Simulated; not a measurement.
# Sb3O6, r2SCAN: a self-consistent calculation at fixed positions

Program: an electronic-structure code (development build), plane waves with its own PAW datasets. The cell is a known structure type with other elements put in, at an estimated volume. It was generated, and needn't be a real material.

## Input

Lengths are in Å, energies in eV and positions fractional. Keys for the starting density, mixing and convergence are left out.

```yaml
crystal:
  lattice:
    - [5.694737, 0.0, 0.0]
    - [-2.847369, 4.93179, 0.0]
    - [0.0, 0.0, 6.307319]
  atoms:
    - { symbol: Sb, position: [0.4602, 0.0, 0.6667] }
    - { symbol: Sb, position: [0.0, 0.4602, 0.33337] }
    - { symbol: Sb, position: [0.5398, 0.5398, 3.0e-05] }
    - { symbol: O, position: [0.4259, 0.2771, 0.788] }
    - { symbol: O, position: [0.7229, 0.1488, 0.45467] }
    - { symbol: O, position: [0.8512, 0.5741, 0.12133] }
    - { symbol: O, position: [0.2771, 0.4259, 0.212] }
    - { symbol: O, position: [0.1488, 0.7229, 0.54533] }
    - { symbol: O, position: [0.5741, 0.8512, 0.87867] }
kpoints:
  mp_grid: { grid: [4, 4, 3], shift: [0.0, 0.0, 0.0] }
magnetization:
  spin_polarized: false
scf:
  occupations: { method: cold, width: 0.0202 }
  lower_state_search: "off"
hamiltonian:
  pseudopotentials: { kind: paw }
  xc: r2scan
basis:
  ecutwfc: 500
```

## Result

- Free energy: -22900.0014 eV per cell, -2544.4446 eV per atom (its zero depends on the PAW datasets)
- Energy extrapolated to zero smearing: -22900.0014 eV per cell
- Valence electrons: 81
- k-points at the start of the run: 10
- Spin: not polarised

Electrons near each atom are the smooth valence density's integral over a sphere (radii in Å: Sb 1.40, O 0.95). The spheres may overlap, only waves up to 11 Å⁻¹ are summed, and the values aren't ionic charges.

| Atom | Electrons |
|---|---|
| Sb 1 | 14.26 |
| Sb 2 | 14.26 |
| Sb 3 | 14.26 |
| O 4 | 5.89 |
| O 5 | 5.89 |
| O 6 | 5.89 |
| O 7 | 5.89 |
| O 8 | 5.89 |
| O 9 | 5.89 |

Long-wave Fourier components of the smooth valence density, as the integral over the cell of the density times exp(-iG·r), in electrons:

| h k l | d, Å | Re | Im |
|---|---|---|---|
| 0 1 0 | 4.932 | -16.0 | 0.00 |
| 1 0 0 | 4.932 | -16.0 | 0.00 |
| 1 -1 0 | 4.932 | -16.0 | 0.00 |
| 0 1 1 | 3.885 | -18.1 | 31.3 |
| 0 1 -1 | 3.885 | -11.3 | -19.6 |
| 1 0 1 | 3.885 | -11.3 | -19.6 |
| 1 0 -1 | 3.885 | -18.1 | 31.3 |
| 1 -1 1 | 3.885 | 36.1 | -0.01 |
| 1 -1 -1 | 3.885 | 22.6 | 0.00 |
| 1 1 0 | 2.847 | -13.1 | 2.62 |
| 1 -2 0 | 2.847 | -13.1 | 2.62 |
| 2 -1 0 | 2.847 | -13.1 | -2.62 |
| 0 1 2 | 2.657 | 2.86 | 4.96 |
| 0 1 -2 | 2.657 | -7.67 | 13.3 |

This state isn't known to be the ground state.
